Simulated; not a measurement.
# Cs2Pr2Ag2S6, PBE: a self-consistent calculation at fixed positions

Program: an electronic-structure code (development build), plane waves with its own PAW datasets. The cell is a known structure type with other elements put in, then strained and with its atoms displaced. It was generated, and needn't be a real material.

## Input

Lengths are in Å, energies in eV and positions fractional. Keys for the starting density, mixing and convergence are left out.

```yaml
crystal:
  lattice:
    - [4.121612, -0.02485, -0.046679]
    - [2.106792, -7.873671, 0.039519]
    - [0.119653, 0.087069, -10.570731]
  atoms:
    - { symbol: Cs, position: [0.76507, 0.518128, 0.759759] }
    - { symbol: Cs, position: [0.278314, 0.463817, 0.249249] }
    - { symbol: Pr, position: [0.013139, 0.005029, 0.995414] }
    - { symbol: Pr, position: [0.974175, 0.00455, 0.497163] }
    - { symbol: Ag, position: [0.42639, 0.086247, 0.76197] }
    - { symbol: Ag, position: [0.571351, 0.912431, 0.247763] }
    - { symbol: S, position: [0.060327, 0.885149, 0.744149] }
    - { symbol: S, position: [0.913706, 0.110928, 0.237272] }
    - { symbol: S, position: [0.406604, 0.241353, 0.965059] }
    - { symbol: S, position: [0.63554, 0.761502, 0.452675] }
    - { symbol: S, position: [0.604329, 0.761691, 0.044452] }
    - { symbol: S, position: [0.400138, 0.229959, 0.538319] }
kpoints:
  mp_grid: { grid: [5, 3, 2], shift: [0.0, 0.5, 0.0] }
magnetization:
  spin_polarized: false
scf:
  occupations: { method: fermi_dirac }
  lower_state_search: "off"
hamiltonian:
  pseudopotentials: { kind: paw }
  xc: pbe
basis:
  ecutwfc: 420
```

## Result

- Free energy: -45818.7165 eV per cell, -3818.2264 eV per atom (its zero depends on the PAW datasets)
- Energy extrapolated to zero smearing: -45818.3988 eV per cell
- Valence electrons: 118
- k-points at the start of the run: 16
- Spin: not polarised

Electrons near each atom are the smooth valence density's integral over a sphere (radii in Å: Cs 1.40, Pr 1.40, Ag 1.40, S 1.32). The spheres may overlap, only waves up to 11 Å⁻¹ are summed, and the values aren't ionic charges.

| Atom | Electrons |
|---|---|
| Cs 1 | 6.69 |
| Cs 2 | 6.69 |
| Pr 3 | 10.41 |
| Pr 4 | 10.40 |
| Ag 5 | 18.11 |
| Ag 6 | 18.17 |
| S 7 | 5.33 |
| S 8 | 5.37 |
| S 9 | 5.32 |
| S 10 | 5.28 |
| S 11 | 5.30 |
| S 12 | 5.31 |

Long-wave Fourier components of the smooth valence density, as its integral over the cell times exp(-iG·r), in electrons:

| h k l | d, Å | Re | Im |
|---|---|---|---|
| 0 0 1 | 10.568 | 2.47 | -0.57 |
| 0 1 0 | 7.860 | 48.0 | -1.23 |
| 0 1 -1 | 6.357 | -13.4 | -0.93 |
| 0 1 1 | 6.258 | 14.7 | -0.97 |
| 0 0 2 | 5.284 | -18.7 | 2.43 |
| 0 1 -2 | 4.419 | -5.42 | -1.61 |
| 0 1 2 | 4.352 | -3.83 | 0.26 |
| 1 1 0 | 3.998 | -18.8 | 1.36 |
| 1 0 0 | 3.974 | -16.9 | 1.89 |
| 0 2 0 | 3.930 | 23.4 | -0.08 |
| 1 1 1 | 3.762 | 1.20 | -2.68 |
| 1 0 1 | 3.752 | 8.19 | -0.37 |
| 1 1 -1 | 3.717 | -1.96 | -2.03 |
| 0 2 -1 | 3.704 | -20.9 | -1.61 |

This state isn't known to be the ground state.
